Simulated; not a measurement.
# NbNaO3, PBE: a self-consistent calculation at fixed positions

Program: an electronic-structure code (development build), plane waves with its own PAW datasets. The cell is disordered. It was generated, and needn't be a real material.

## Input

Lengths are in Å, energies in eV and positions fractional. Keys for the starting density, mixing and convergence are left out.

```yaml
crystal:
  lattice:
    - [4.152684, 0.192101, 0.709923]
    - [-0.309972, 4.478442, 0.932721]
    - [0.030839, -0.590545, 3.205861]
  atoms:
    - { symbol: Nb, position: [0.832077, 0.396892, 0.626828] }
    - { symbol: Na, position: [0.31262, 0.968673, 0.8074] }
    - { symbol: O, position: [0.653859, 0.760383, 0.220984] }
    - { symbol: O, position: [0.427355, 0.30402, 0.275319] }
    - { symbol: O, position: [0.281076, 0.475212, 0.901429] }
kpoints:
  mp_grid: { grid: [4, 4, 6], shift: [0.0, 0.0, 0.5] }
magnetization:
  spin_polarized: false
scf:
  occupations: { method: fermi_dirac }
  lower_state_search: "off"
hamiltonian:
  pseudopotentials: { kind: paw }
  xc: pbe
basis:
  ecutwfc: 420
```

## Result

- Free energy: -7735.6191 eV per cell, -1547.1238 eV per atom (its zero depends on the PAW datasets)
- Energy extrapolated to zero smearing: -7735.5792 eV per cell
- Valence electrons: 40
- k-points at the start of the run: 48
- Spin: not polarised

Electrons near each atom are the smooth valence density's integral over a sphere (radii in Å: Nb 1.40, Na 1.40, O 0.95). The spheres may overlap, only waves up to 11 Å⁻¹ are summed, and the values aren't ionic charges.

| Atom | Electrons |
|---|---|
| Nb 1 | 10.96 |
| Na 2 | 8.61 |
| O 3 | 5.46 |
| O 4 | 5.56 |
| O 5 | 5.56 |

Long-wave Fourier components of the smooth valence density, as the integral over the cell of the density times exp(-iG·r), in electrons:

| h k l | d, Å | Re | Im |
|---|---|---|---|
| 0 1 0 | 4.584 | -6.54 | -4.48 |
| 1 0 0 | 4.158 | -7.15 | -2.18 |
| 0 0 1 | 3.214 | 1.26 | 5.06 |
| 1 1 0 | 3.093 | -4.77 | -6.86 |
| 1 -1 0 | 3.067 | -1.88 | -4.51 |
| 1 0 1 | 2.776 | 2.49 | -2.80 |
| 0 1 1 | 2.657 | 4.49 | 4.88 |
| 0 1 -1 | 2.606 | 0.55 | 2.56 |
| 1 1 1 | 2.400 | 7.36 | 6.38 |
| 1 0 -1 | 2.360 | -8.38 | -11.4 |
| 1 -1 1 | 2.350 | 6.63 | -7.67 |
| 0 2 0 | 2.292 | 3.69 | 10.5 |
| 1 -1 -1 | 2.107 | -1.01 | 12.3 |
| 1 1 -1 | 2.089 | -8.65 | 0.20 |

This state isn't known to be the ground state.
